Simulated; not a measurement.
# V4O12, PBE: a self-consistent calculation at fixed positions

Program: an electronic-structure code (development build), plane waves with its own PAW datasets. The cell is a known structure type with other elements put in, at an estimated volume. It was generated, and needn't be a real material.

## Input

Lengths are in Å, energies in eV and positions fractional. Keys for the starting density, mixing and convergence are left out.

```yaml
crystal:
  lattice:
    - [3.944633, 0.0, 0.0]
    - [0.0, 13.797853, 0.0]
    - [0.0, 0.0, 3.680522]
  atoms:
    - { symbol: V, position: [0.08503, 0.10133, 0.25] }
    - { symbol: V, position: [0.91497, 0.89867, 0.75] }
    - { symbol: V, position: [0.58503, 0.39867, 0.75] }
    - { symbol: V, position: [0.41497, 0.60133, 0.25] }
    - { symbol: O, position: [0.0348, 0.2212, 0.25] }
    - { symbol: O, position: [0.9652, 0.7788, 0.75] }
    - { symbol: O, position: [0.5348, 0.2788, 0.75] }
    - { symbol: O, position: [0.4652, 0.7212, 0.25] }
    - { symbol: O, position: [0.5211, 0.08807, 0.25] }
    - { symbol: O, position: [0.4789, 0.91193, 0.75] }
    - { symbol: O, position: [0.0211, 0.41193, 0.75] }
    - { symbol: O, position: [0.9789, 0.58807, 0.25] }
    - { symbol: O, position: [0.5019, 0.4361, 0.25] }
    - { symbol: O, position: [0.4981, 0.5639, 0.75] }
    - { symbol: O, position: [0.0019, 0.0639, 0.75] }
    - { symbol: O, position: [0.9981, 0.9361, 0.25] }
kpoints:
  mp_grid: { grid: [5, 2, 5], shift: [0.5, 0.5, 0.5] }
magnetization:
  spin_polarized: false
scf:
  occupations: { method: fermi_dirac }
  lower_state_search: "off"
hamiltonian:
  pseudopotentials: { kind: paw }
  xc: pbe
basis:
  ecutwfc: 420
```

## Result

- Free energy: -18455.1196 eV per cell, -1153.4450 eV per atom (its zero depends on the PAW datasets)
- Energy extrapolated to zero smearing: -18454.8894 eV per cell
- Valence electrons: 124
- k-points at the start of the run: 9
- Spin: not polarised

Electrons near each atom are the smooth valence density's integral over a sphere (radii in Å: V 1.40, O 0.95). The spheres may overlap, only waves up to 11 Å⁻¹ are summed, and the values aren't ionic charges.

| Atom | Electrons |
|---|---|
| V 1 | 13.84 |
| V 2 | 13.84 |
| V 3 | 13.84 |
| V 4 | 13.84 |
| O 5 | 5.52 |
| O 6 | 5.52 |
| O 7 | 5.52 |
| O 8 | 5.52 |
| O 9 | 5.54 |
| O 10 | 5.54 |
| O 11 | 5.54 |
| O 12 | 5.54 |
| O 13 | 5.60 |
| O 14 | 5.60 |
| O 15 | 5.60 |
| O 16 | 5.60 |

Long-wave Fourier components of the smooth valence density, as its integral over the cell times exp(-iG·r), in electrons:

| h k l | d, Å | Re | Im |
|---|---|---|---|
| 0 2 0 | 6.899 | 18.2 | 0.00 |
| 1 1 0 | 3.793 | 30.9 | 0.00 |
| 1 -1 0 | 3.793 | 30.9 | 0.00 |
| 0 4 0 | 3.450 | -27.3 | 0.00 |
| 1 2 0 | 3.424 | -16.8 | 0.00 |
| 1 -2 0 | 3.424 | 16.8 | 0.00 |
| 0 2 1 | 3.247 | -42.4 | 0.00 |
| 0 2 -1 | 3.247 | 42.4 | 0.00 |
| 1 3 0 | 2.994 | -10.4 | 0.00 |
| 1 -3 0 | 2.994 | -10.4 | 0.00 |
| 1 0 1 | 2.691 | -16.7 | 0.00 |
| 1 0 -1 | 2.691 | 16.7 | 0.00 |
| 1 1 1 | 2.641 | -15.8 | 0.00 |
| 1 1 -1 | 2.641 | 15.8 | 0.00 |

This state isn't known to be the ground state.
